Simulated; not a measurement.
# Zn18O18, r2SCAN +U: a self-consistent calculation at fixed positions

Program: an electronic-structure code (development build), plane waves with its own PAW datasets. The cell is a crystal's, with a point defect. It was generated, and needn't be a real material.

## Input

Lengths are in Å, energies in eV and positions fractional. Keys for the starting density, mixing and convergence are left out.

```yaml
crystal:
  lattice:
    - [9.7306671, 0.0, 0.0]
    - [-4.86533355, 8.4270049, 0.0]
    - [0.0, 0.0, 5.23834245]
  atoms:
    - { symbol: Zn, position: [0.111111111, 0.888888889, 0.0] }
    - { symbol: Zn, position: [0.111111111, 0.222222222, 0.0] }
    - { symbol: Zn, position: [0.11981186, 0.55990593, 0.004737558] }
    - { symbol: Zn, position: [0.444444444, 0.888888889, 0.0] }
    - { symbol: Zn, position: [0.444444444, 0.222222222, 0.0] }
    - { symbol: Zn, position: [0.444444444, 0.555555556, 0.0] }
    - { symbol: Zn, position: [0.777777778, 0.888888889, 0.0] }
    - { symbol: Zn, position: [0.773427403, 0.213521473, 0.004737558] }
    - { symbol: Zn, position: [0.773427403, 0.55990593, 0.004737558] }
    - { symbol: Zn, position: [0.222222222, 0.777777778, 0.5] }
    - { symbol: Zn, position: [0.222222222, 0.111111111, 0.5] }
    - { symbol: Zn, position: [0.222222222, 0.444444444, 0.5] }
    - { symbol: Zn, position: [0.555555556, 0.777777778, 0.5] }
    - { symbol: Zn, position: [0.555555556, 0.111111111, 0.5] }
    - { symbol: Zn, position: [0.555555556, 0.444444444, 0.5] }
    - { symbol: Zn, position: [0.888888889, 0.777777778, 0.5] }
    - { symbol: Zn, position: [0.888888889, 0.111111111, 0.5] }
    - { symbol: Zn, position: [0.888888889, 0.444444444, 0.485222944] }
    - { symbol: O, position: [0.111111111, 0.888888889, 0.379] }
    - { symbol: O, position: [0.111111111, 0.222222222, 0.379] }
    - { symbol: O, position: [0.111111111, 0.555555556, 0.379] }
    - { symbol: O, position: [0.444444444, 0.888888889, 0.379] }
    - { symbol: O, position: [0.444444444, 0.222222222, 0.379] }
    - { symbol: O, position: [0.444444444, 0.555555556, 0.379] }
    - { symbol: O, position: [0.777777778, 0.888888889, 0.379] }
    - { symbol: O, position: [0.777777778, 0.222222222, 0.379] }
    - { symbol: O, position: [0.777777778, 0.555555556, 0.379] }
    - { symbol: O, position: [0.222222222, 0.777777778, 0.879] }
    - { symbol: O, position: [0.222222222, 0.111111111, 0.879] }
    - { symbol: O, position: [0.222222222, 0.444444444, 0.879] }
    - { symbol: O, position: [0.555555556, 0.777777778, 0.879] }
    - { symbol: O, position: [0.555555556, 0.111111111, 0.879] }
    - { symbol: O, position: [0.555555556, 0.444444444, 0.879] }
    - { symbol: O, position: [0.888888889, 0.777777778, 0.879] }
    - { symbol: O, position: [0.888888889, 0.111111111, 0.879] }
    - { symbol: O, position: [0.888888889, 0.444444444, 0.879] }
kpoints:
  mp_grid: { grid: [2, 2, 4], shift: [0.0, 0.0, 0.5] }
magnetization:
  spin_polarized: true
  initial_magnetization: 1.0
scf:
  occupations: { method: fermi_dirac, width: 0.0438 }
hamiltonian:
  pseudopotentials: { kind: paw }
  xc: r2scan
  hubbard:
    projectors: all-electron-ortho-atomic
    sites: [{ species: O, l: p, u_eff: 6.71 }]
basis:
  ecutwfc: 500
total_charge: 1
```

## Result

- Free energy: -70084.5627 eV per cell, -1946.7934 eV per atom (its zero depends on the PAW datasets)
- Energy extrapolated to zero smearing: -70084.5331 eV per cell
- Valence electrons: 323
- k-points at the start of the run: 4
- Spin: collinear, with every site's spin moment under 0.01 μB

Electrons near each atom are the smooth valence density's integral over a sphere (radii in Å: Zn 1.40, O 0.95). The spheres may overlap, only waves up to 11 Å⁻¹ are summed, and the values aren't ionic charges.

| Atom | Electrons |
|---|---|
| Zn 1 | 11.71 |
| Zn 2 | 11.71 |
| Zn 3 | 11.72 |
| Zn 4 | 11.72 |
| Zn 5 | 11.71 |
| Zn 6 | 11.72 |
| Zn 7 | 11.72 |
| Zn 8 | 11.72 |
| Zn 9 | 11.72 |
| Zn 10 | 11.71 |
| Zn 11 | 11.71 |
| Zn 12 | 11.71 |
| Zn 13 | 11.71 |
| Zn 14 | 11.71 |
| Zn 15 | 11.71 |
| Zn 16 | 11.71 |
| Zn 17 | 11.71 |
| Zn 18 | 11.70 |
| O 19 | 5.82 |
| O 20 | 5.82 |
| O 21 | 5.83 |
| O 22 | 5.82 |
| O 23 | 5.82 |
| O 24 | 5.82 |
| O 25 | 5.82 |
| O 26 | 5.83 |
| O 27 | 5.83 |
| O 28 | 5.83 |
| O 29 | 5.82 |
| O 30 | 5.83 |
| O 31 | 5.82 |
| O 32 | 5.83 |
| O 33 | 5.83 |
| O 34 | 5.83 |
| O 35 | 5.83 |
| O 36 | 5.76 |

Long-wave Fourier components of the smooth valence density, as its integral over the cell times exp(-iG·r), in electrons:

| h k l | d, Å | Re | Im |
|---|---|---|---|
| 1 0 0 | 8.427 | -0.99 | -0.35 |
| 1 -1 0 | 8.427 | 0.80 | 0.69 |
| 0 1 0 | 8.427 | 0.80 | 0.69 |
| 0 0 1 | 5.238 | 0.05 | -1.85 |
| 2 -1 0 | 4.865 | 0.68 | 1.18 |
| 1 1 0 | 4.865 | 0.68 | 1.18 |
| 1 -2 0 | 4.865 | -1.36 | 0.00 |
| 1 0 1 | 4.449 | 0.10 | -1.26 |
| 1 0 -1 | 4.449 | -1.78 | 0.70 |
| 1 -1 1 | 4.449 | 0.29 | 1.89 |
| 1 -1 -1 | 4.449 | 1.04 | -0.72 |
| 0 1 1 | 4.449 | 0.29 | 1.89 |
| 0 1 -1 | 4.449 | 1.04 | -0.72 |
| 2 0 0 | 4.213 | -1.36 | -1.10 |

This state isn't known to be the ground state.
